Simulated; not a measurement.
# Yb4In2Ge4, PBE: a self-consistent calculation at fixed positions

Program: an electronic-structure code (development build), plane waves with its own PAW datasets. The cell is a slab in vacuum. It was generated, and needn't be a real material.

## Input

Lengths are in Å, energies in eV and positions fractional. Keys for the starting density, mixing and convergence are left out.

```yaml
crystal:
  lattice:
    - [7.292642, 0.0, 0.0]
    - [0.303634, 7.10269, 0.0]
    - [0.0, 0.0, 13.841874]
  atoms:
    - { symbol: Yb, position: [0.147628, 0.683005, 0.221975] }
    - { symbol: Yb, position: [0.302575, 0.191429, 0.227009] }
    - { symbol: Yb, position: [0.799554, 0.325558, 0.228993] }
    - { symbol: Yb, position: [0.65082, 0.840183, 0.227775] }
    - { symbol: In, position: [0.000906, 0.001487, 0.081329] }
    - { symbol: In, position: [0.482653, 0.51213, 0.068585] }
    - { symbol: Ge, position: [0.359226, 0.874428, 0.080856] }
    - { symbol: Ge, position: [0.102668, 0.379095, 0.076418] }
    - { symbol: Ge, position: [0.609878, 0.113133, 0.07504] }
    - { symbol: Ge, position: [0.865957, 0.621652, 0.06605] }
kpoints:
  mp_grid: { grid: [3, 3, 1], shift: [0.0, 0.5, 0.0] }
magnetization:
  spin_polarized: false
scf:
  occupations: { method: fermi_dirac, width: 0.0249 }
  lower_state_search: "off"
hamiltonian:
  pseudopotentials: { kind: paw }
  xc: pbe
basis:
  ecutwfc: 420
```

## Result

- Free energy: -83553.2354 eV per cell, -8355.3235 eV per atom (its zero depends on the PAW datasets)
- Energy extrapolated to zero smearing: -83553.2171 eV per cell
- Valence electrons: 178
- k-points at the start of the run: 5
- Spin: not polarised

Electrons near each atom are the smooth valence density's integral over a sphere (radii in Å: Yb 1.40, In 1.40, Ge 1.40). The spheres may overlap, only waves up to 11 Å⁻¹ are summed, and the values aren't ionic charges.

| Atom | Electrons |
|---|---|
| Yb 1 | 22.05 |
| Yb 2 | 22.05 |
| Yb 3 | 22.03 |
| Yb 4 | 22.03 |
| In 5 | 11.43 |
| In 6 | 11.38 |
| Ge 7 | 12.98 |
| Ge 8 | 12.96 |
| Ge 9 | 12.86 |
| Ge 10 | 12.88 |

Long-wave Fourier components of the smooth valence density, as its integral over the cell times exp(-iG·r), in electrons:

| h k l | d, Å | Re | Im |
|---|---|---|---|
| 0 0 1 | 13.842 | 85.3 | -129 |
| 1 0 0 | 7.286 | 0.85 | -0.82 |
| 0 1 0 | 7.103 | 0.90 | 0.10 |
| 0 0 2 | 6.921 | -39.9 | -85.9 |
| 1 0 1 | 6.447 | 0.15 | -1.95 |
| 1 0 -1 | 6.447 | 1.86 | -0.98 |
| 0 1 1 | 6.319 | -1.74 | -0.27 |
| 0 1 -1 | 6.319 | 0.47 | 4.30 |
| 1 1 0 | 5.198 | -20.6 | -0.75 |
| 1 0 2 | 5.018 | -3.03 | -1.58 |
| 1 0 -2 | 5.018 | 3.86 | 1.39 |
| 1 -1 0 | 4.981 | -21.8 | -1.60 |
| 0 1 2 | 4.957 | -1.35 | 1.12 |
| 0 1 -2 | 4.957 | -4.91 | 4.81 |

This state isn't known to be the ground state.
